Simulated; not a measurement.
# Cu4P4Na8, PBE: a self-consistent calculation at fixed positions

Program: an electronic-structure code (development build), plane waves with its own PAW datasets. The cell is a slab in vacuum. It was generated, and needn't be a real material.

## Input

Lengths are in Å, energies in eV and positions fractional. Keys for the starting density, mixing and convergence are left out.

```yaml
crystal:
  lattice:
    - [5.397559, 0.0, 0.0]
    - [-0.017967, -5.738114, 0.0]
    - [0.0, 0.0, 27.69225256]
  atoms:
    - { symbol: Cu, position: [0.042401, 0.487564, 0.32085101] }
    - { symbol: Cu, position: [0.986078, 0.238097, 0.52261748] }
    - { symbol: Cu, position: [0.520889, 0.467725, 0.31948222] }
    - { symbol: Cu, position: [0.447491, 0.235081, 0.52139163] }
    - { symbol: P, position: [0.722669, 0.684817, 0.37643819] }
    - { symbol: P, position: [0.718042, 0.467633, 0.57640702] }
    - { symbol: P, position: [0.229198, 0.048911, 0.46862031] }
    - { symbol: P, position: [0.211561, 0.835658, 0.67166373] }
    - { symbol: Na, position: [0.728643, 0.18256, 0.4161804] }
    - { symbol: Na, position: [0.718318, 0.964018, 0.61706681] }
    - { symbol: Na, position: [0.232611, 0.534268, 0.42694709] }
    - { symbol: Na, position: [0.226427, 0.312028, 0.62820166] }
    - { symbol: Na, position: [0.246153, 0.968641, 0.35728543] }
    - { symbol: Na, position: [0.224105, 0.753236, 0.56035521] }
    - { symbol: Na, position: [0.69834, 0.75118, 0.48375213] }
    - { symbol: Na, position: [0.714028, 0.515778, 0.68051779] }
kpoints:
  mp_grid: { grid: [4, 3, 1], shift: [0.5, 0.5, 0.0] }
magnetization:
  spin_polarized: false
scf:
  occupations: { method: fermi_dirac }
hamiltonian:
  pseudopotentials: { kind: paw }
  xc: pbe
basis:
  ecutwfc: 420
efield:
  axis: 3
  dipole_correction: true
```

## Result

- Free energy: -41415.2391 eV per cell, -2588.4524 eV per atom (its zero depends on the PAW datasets)
- Energy extrapolated to zero smearing: -41415.0672 eV per cell
- Valence electrons: 168
- k-points at the start of the run: 6
- Spin: not polarised

Electrons near each atom are the smooth valence density's integral over a sphere (radii in Å: Cu 1.40, P 1.39, Na 1.40). The spheres may overlap, only waves up to 11 Å⁻¹ are summed, and the values aren't ionic charges.

| Atom | Electrons |
|---|---|
| Cu 1 | 18.17 |
| Cu 2 | 18.50 |
| Cu 3 | 18.28 |
| Cu 4 | 18.59 |
| P 5 | 4.33 |
| P 6 | 4.35 |
| P 7 | 4.59 |
| P 8 | 4.07 |
| Na 9 | 8.25 |
| Na 10 | 8.23 |
| Na 11 | 8.24 |
| Na 12 | 8.26 |
| Na 13 | 8.20 |
| Na 14 | 8.25 |
| Na 15 | 8.25 |
| Na 16 | 8.19 |

Long-wave Fourier components of the smooth valence density, as its integral over the cell times exp(-iG·r), in electrons:

| h k l | d, Å | Re | Im |
|---|---|---|---|
| 0 0 1 | 27.692 | -124 | -19.3 |
| 0 0 2 | 13.846 | 34.4 | 12.0 |
| 0 0 3 | 9.231 | 19.4 | 17.0 |
| 0 0 4 | 6.923 | -4.42 | -37.3 |
| 0 1 0 | 5.738 | -30.9 | -27.5 |
| 0 1 1 | 5.619 | 9.98 | 49.8 |
| 0 1 -1 | 5.619 | 10.9 | 2.41 |
| 0 0 5 | 5.538 | -38.6 | 28.5 |
| 1 0 0 | 5.397 | -2.96 | -7.22 |
| 0 1 2 | 5.301 | 21.6 | -43.3 |
| 0 1 -2 | 5.301 | 30.0 | -2.41 |
| 1 0 1 | 5.298 | -4.67 | 6.49 |
| 1 0 -1 | 5.298 | 8.42 | 5.50 |
| 1 0 2 | 5.029 | 4.53 | -3.89 |

This state isn't known to be the ground state.
